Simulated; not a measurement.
# Mn2H4O4, PBE: a self-consistent calculation at fixed positions

Program: an electronic-structure code (development build), plane waves with its own PAW datasets. The cell is a known structure type with other elements put in, at an estimated volume. It was generated, and needn't be a real material.

## Input

Lengths are in Å, energies in eV and positions fractional. Keys for the starting density, mixing and convergence are left out.

```yaml
crystal:
  lattice:
    - [-0.082685, 0.0, 3.115859]
    - [5.186383, 0.0, 0.0]
    - [2.551849, 4.680473, 1.557929]
  atoms:
    - { symbol: Mn, position: [0.84746, 0.84746, 0.30508], spin: -4.5 }
    - { symbol: Mn, position: [0.15254, 0.15254, 0.69492], spin: 4.5 }
    - { symbol: H, position: [0.162532, 0.675914, 0.67609], spin: 0.0 }
    - { symbol: H, position: [0.838622, 0.352004, 0.32391], spin: 0.0 }
    - { symbol: H, position: [0.832, 0.5, 0.0], spin: 0.0 }
    - { symbol: O, position: [0.489, 0.115, 0.0], spin: 0.0 }
    - { symbol: O, position: [0.2154, 0.5994, 0.5592], spin: 0.0 }
    - { symbol: O, position: [0.7746, 0.1586, 0.4408], spin: 0.0 }
    - { symbol: H, position: [0.25, 0.666, 0.0], spin: 0.0 }
    - { symbol: O, position: [0.942, 0.687, 0.0], spin: 0.0 }
kpoints:
  mp_grid: { grid: [6, 4, 4], shift: [0.0, 0.0, 0.0] }
magnetization:
  spin_polarized: true
  magnetic_field: 13.0
scf:
  occupations: { method: gaussian, width: 0.1351 }
hamiltonian:
  pseudopotentials: { kind: paw }
  xc: pbe
basis:
  ecutwfc: 420
```

## Result

- Free energy: -10128.6583 eV per cell, -1012.8658 eV per atom (its zero depends on the PAW datasets)
- Energy extrapolated to zero smearing: -10128.6567 eV per cell
- Valence electrons: 58
- k-points at the start of the run: 52
- Spin: collinear
- Total spin moment of the cell: about 0.0 μB

Electrons near each atom are the smooth valence density's integral over a sphere (radii in Å: Mn 1.40, H 0.66, O 0.95). The spheres may overlap, only waves up to 11 Å⁻¹ are summed, and the values aren't ionic charges. The spin moments are the program's own, from other spheres that don't overlap.

| Atom | Electrons | Spin moment, μB |
|---|---|---|
| Mn 1 | 14.53 | -3.87 |
| Mn 2 | 14.53 | 3.87 |
| H 3 | 1.33 | 0.00 |
| H 4 | 1.33 | 0.00 |
| H 5 | 0.92 | 0.00 |
| O 6 | 5.62 | 0.00 |
| O 7 | 6.01 | -0.01 |
| O 8 | 6.01 | 0.01 |
| H 9 | 1.05 | 0.00 |
| O 10 | 6.03 | 0.00 |

Long-wave Fourier components of the smooth valence density, as the integral over the cell of the density times exp(-iG·r), in electrons:

| h k l | d, Å | Re | Im |
|---|---|---|---|
| 0 0 1 | 4.681 | -7.04 | 0.00 |
| 0 1 0 | 4.535 | 13.2 | 0.45 |
| 0 1 1 | 4.535 | 13.2 | 0.45 |
| 1 0 0 | 2.956 | 13.9 | 1.25 |
| 1 0 1 | 2.956 | 13.9 | 1.25 |
| 1 -1 0 | 2.703 | 8.46 | -1.87 |
| 0 1 -1 | 2.674 | -13.6 | 4.44 |
| 0 1 2 | 2.674 | -13.6 | 4.44 |
| 1 1 1 | 2.640 | 6.38 | -0.39 |
| 0 2 1 | 2.592 | 18.2 | 0.88 |
| 1 -1 -1 | 2.340 | -3.66 | -11.0 |
| 1 -1 1 | 2.340 | -3.66 | -11.0 |
| 0 0 2 | 2.340 | -0.49 | 0.00 |
| 1 1 0 | 2.299 | -5.97 | 9.47 |

This state isn't known to be the ground state.
